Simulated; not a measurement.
# CrS2AgBC2N, a composed functional: a self-consistent calculation at fixed positions

Program: an electronic-structure code (development build), plane waves with its own PAW datasets. The cell is a stack of two films. It was generated, and needn't be a real material.

## Input

Lengths are in Å, energies in eV and positions fractional. Keys for the starting density, mixing and convergence are left out.

```yaml
crystal:
  lattice:
    - [2.940568, 0.044162, 0.059149]
    - [-0.81273, 2.760947, -0.015803]
    - [0.235462, 0.0059, 12.080334]
  atoms:
    - { symbol: Cr, position: [0.1982, 0.373647, 0.498919] }
    - { symbol: S, position: [0.533462, 0.110872, 0.616052] }
    - { symbol: S, position: [0.832105, 0.74253, 0.343114] }
    - { symbol: Ag, position: [0.900192, 0.704789, 0.099829] }
    - { symbol: B, position: [0.096463, 0.415574, 0.755699] }
    - { symbol: C, position: [0.636861, 0.410528, 0.923186] }
    - { symbol: C, position: [0.627152, 0.885388, 0.86345] }
    - { symbol: "N", position: [0.123383, 0.920431, 0.817358] }
kpoints:
  mp_grid: { grid: [6, 6, 2], shift: [0.5, 0.5, 0.5] }
magnetization:
  spin_polarized: false
scf:
  occupations: { method: methfessel_paxton, width: 0.2592 }
  lower_state_search: "off"
hamiltonian:
  pseudopotentials: { kind: paw }
  xc:
    exchange: { pbe: { weight: 1.0, kappa: 0.704, mu: 0.2389 } }
    correlation: lda
basis:
  ecutwfc: 420
```

## Result

- Free energy: -13960.9842 eV per cell, -1745.1230 eV per atom (its zero depends on the PAW datasets)
- Energy extrapolated to zero smearing: -13960.9822 eV per cell
- Valence electrons: 61
- k-points at the start of the run: 36
- Spin: not polarised

Electrons near each atom are the smooth valence density's integral over a sphere (radii in Å: Cr 1.40, S 1.32, Ag 1.40, B 1.15, C 1.06, N 1.02). The spheres may overlap, only waves up to 11 Å⁻¹ are summed, and the values aren't ionic charges.

| Atom | Electrons |
|---|---|
| Cr 1 | 13.80 |
| S 2 | 5.78 |
| S 3 | 5.17 |
| Ag 4 | 17.95 |
| B 5 | 3.05 |
| C 6 | 3.86 |
| C 7 | 4.36 |
| N 8 | 5.33 |

Long-wave Fourier components of the smooth valence density, as its integral over the cell times exp(-iG·r), in electrons:

| h k l | d, Å | Re | Im |
|---|---|---|---|
| 0 0 1 | 12.073 | 2.00 | 0.05 |
| 0 0 2 | 6.037 | 12.6 | -6.59 |
| 0 0 3 | 4.024 | -15.5 | -10.6 |
| 0 0 4 | 3.018 | -7.19 | -11.7 |
| 1 0 0 | 2.832 | 11.8 | 1.35 |
| 1 0 1 | 2.781 | 11.0 | 7.32 |
| 0 1 0 | 2.773 | -6.44 | 6.95 |
| 1 0 -1 | 2.734 | -1.34 | 20.8 |
| 0 1 1 | 2.703 | 10.7 | 20.7 |
| 0 1 -1 | 2.702 | -5.25 | 10.6 |
| 1 0 2 | 2.602 | 6.43 | -10.5 |
| 1 0 -2 | 2.527 | -1.98 | 2.51 |
| 0 1 2 | 2.520 | -2.80 | -1.47 |
| 0 1 -2 | 2.520 | -14.4 | -7.95 |

This state isn't known to be the ground state.
